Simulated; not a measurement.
# S4Pd4, LDA with spin-orbit coupling: a self-consistent calculation at fixed positions

Program: an electronic-structure code (development build), plane waves with its own PAW datasets. The cell is a known structure type with other elements put in, at an estimated volume. It was generated, and needn't be a real material.

## Input

Lengths are in Å, energies in eV and positions fractional. Keys for the starting density, mixing and convergence are left out.

```yaml
crystal:
  lattice:
    - [10.28974419, 0.0, 0.0]
    - [0.0, 3.57946847, 0.0]
    - [0.0, 0.0, 4.22055219]
  atoms:
    - { symbol: S, position: [0.8495, 0.25, 0.5023] }
    - { symbol: S, position: [0.6505, 0.75, 0.0023] }
    - { symbol: S, position: [0.3495, 0.25, 0.9977] }
    - { symbol: S, position: [0.1505, 0.75, 0.4977] }
    - { symbol: Pd, position: [0.1221, 0.25, 0.1277], spin: 1, spin_axis: [0.0, 0.0, 1.0] }
    - { symbol: Pd, position: [0.3779, 0.75, 0.6277], spin: 1, spin_axis: [0.0, 0.0, 1.0] }
    - { symbol: Pd, position: [0.6221, 0.25, 0.3723], spin: 1, spin_axis: [0.0, 0.0, 1.0] }
    - { symbol: Pd, position: [0.8779, 0.75, 0.8723], spin: 1, spin_axis: [0.0, 0.0, 1.0] }
kpoints:
  mp_grid: { grid: [2, 5, 4], shift: [0.5, 0.5, 0.0] }
magnetization:
  noncollinear: true
  spin_orbit: true
scf:
  occupations: { method: gaussian, width: 0.0799 }
hamiltonian:
  pseudopotentials: { kind: paw_fr }
  xc: lda
basis:
  ecutwfc: 420
```

## Result

- Free energy: -30863.0296 eV per cell, -3857.8787 eV per atom (its zero depends on the PAW datasets)
- Energy extrapolated to zero smearing: -30863.0194 eV per cell
- Valence electrons: 96
- k-points at the start of the run: 9
- Spin: spinor wavefunctions, with every site's spin moment under 0.01 μB

Electrons near each atom are the smooth valence density's integral over a sphere (radii in Å: S 1.32, Pd 1.40). The spheres may overlap, only waves up to 11 Å⁻¹ are summed, and the values aren't ionic charges.

| Atom | Electrons |
|---|---|
| S 1 | 5.20 |
| S 2 | 5.20 |
| S 3 | 5.20 |
| S 4 | 5.20 |
| Pd 5 | 17.18 |
| Pd 6 | 17.18 |
| Pd 7 | 17.18 |
| Pd 8 | 17.18 |

Long-wave Fourier components of the smooth valence density, as its integral over the cell times exp(-iG·r), in electrons:

| h k l | d, Å | Re | Im |
|---|---|---|---|
| 2 0 0 | 5.145 | -3.42 | 0.00 |
| 1 0 1 | 3.905 | 18.9 | 0.00 |
| 1 0 -1 | 3.905 | 18.9 | 0.00 |
| 2 0 1 | 3.263 | -35.6 | 0.00 |
| 2 0 -1 | 3.263 | 35.6 | 0.00 |
| 2 1 0 | 2.938 | -36.3 | 0.00 |
| 2 -1 0 | 2.938 | 36.3 | 0.00 |
| 0 1 1 | 2.730 | -30.7 | 0.00 |
| 0 1 -1 | 2.730 | 30.7 | 0.00 |
| 3 0 1 | 2.662 | -11.9 | 0.00 |
| 3 0 -1 | 2.662 | -11.9 | 0.00 |
| 1 1 1 | 2.639 | -26.3 | 0.00 |
| 1 1 -1 | 2.639 | -26.3 | 0.00 |
| 1 -1 1 | 2.639 | 26.3 | 0.00 |

This state isn't known to be the ground state.
